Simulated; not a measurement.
# La4Co2Si4, a composed functional: a self-consistent calculation at fixed positions

Program: an electronic-structure code (development build), plane waves with its own PAW datasets. The cell is a known structure type with other elements put in, then strained and with its atoms displaced. It was generated, and needn't be a real material.

## Input

Lengths are in Å, energies in eV and positions fractional. Keys for the starting density, mixing and convergence are left out.

```yaml
crystal:
  lattice:
    - [0.046169, 4.201608, 0.016424]
    - [5.338545, -2.043093, -0.198947]
    - [-0.075939, 2.061646, -9.860885]
  atoms:
    - { symbol: La, position: [0.994648, 0.672228, 0.675177] }
    - { symbol: La, position: [0.990359, 0.321645, 0.327686] }
    - { symbol: Co, position: [0.283978, 0.92321, 0.367369] }
    - { symbol: Co, position: [0.73013, 0.085387, 0.631875] }
    - { symbol: Si, position: [0.502261, 0.863205, 0.878218] }
    - { symbol: Si, position: [0.49781, 0.129852, 0.12668] }
    - { symbol: Si, position: [0.362106, 0.280642, 0.565215] }
    - { symbol: Si, position: [0.641797, 0.737849, 0.433567] }
    - { symbol: La, position: [0.194197, 0.267102, 0.892502] }
    - { symbol: La, position: [0.820499, 0.728691, 0.105371] }
kpoints:
  mp_grid: { grid: [3, 2, 1], shift: [0, 0, 0] }
magnetization:
  spin_polarized: false
scf:
  occupations: { method: fermi_dirac }
hamiltonian:
  pseudopotentials: { kind: paw }
  xc:
    exchange: pbe
    correlation: pbe
    exx: [{ coeff: 0.153, omega: 0.447 }, { coeff: 0.115 }]
basis:
  ecutwfc: 420
```

## Result

The hybrid ran on the mesh above. Its free energy and density were then corrected to a 5×4×2 mesh, by adding the change that a PBE run showed between the two meshes.

- Free energy: -37808.1703 eV per cell, -3780.8170 eV per atom (its zero depends on the PAW datasets)
- Valence electrons: 94
- k-points at the start of the run: 4
- Spin: not polarised

Electrons near each atom are the smooth valence density's integral over a sphere (radii in Å: La 1.40, Co 1.39, Si 1.40). The spheres may overlap, only waves up to 11 Å⁻¹ are summed, and the values aren't ionic charges.

| Atom | Electrons |
|---|---|
| La 1 | 8.25 |
| La 2 | 8.25 |
| Co 3 | 16.65 |
| Co 4 | 16.60 |
| Si 5 | 3.32 |
| Si 6 | 3.33 |
| Si 7 | 3.32 |
| Si 8 | 3.33 |
| La 9 | 8.24 |
| La 10 | 8.24 |

Long-wave Fourier components of the smooth valence density, as its integral over the cell times exp(-iG·r), in electrons:

| h k l | d, Å | Re | Im |
|---|---|---|---|
| 0 0 1 | 9.866 | -17.4 | 0.03 |
| 0 1 0 | 5.362 | 21.2 | -0.76 |
| 0 0 2 | 4.933 | -4.23 | 0.21 |
| 0 1 1 | 4.763 | -5.31 | 0.08 |
| 0 1 -1 | 4.662 | -20.6 | 1.45 |
| 1 0 1 | 3.865 | -11.8 | 0.14 |
| 1 0 0 | 3.863 | 4.86 | 0.57 |
| 1 -1 0 | 3.822 | -12.4 | -0.21 |
| 1 -1 1 | 3.797 | 5.44 | 0.09 |
| 0 1 2 | 3.678 | -0.61 | 0.82 |
| 0 1 -2 | 3.585 | 0.62 | -0.55 |
| 1 0 2 | 3.382 | 27.7 | -1.53 |
| 1 0 -1 | 3.378 | 14.1 | -1.23 |
| 1 -1 -1 | 3.369 | 28.2 | -1.49 |

This state isn't known to be the ground state.
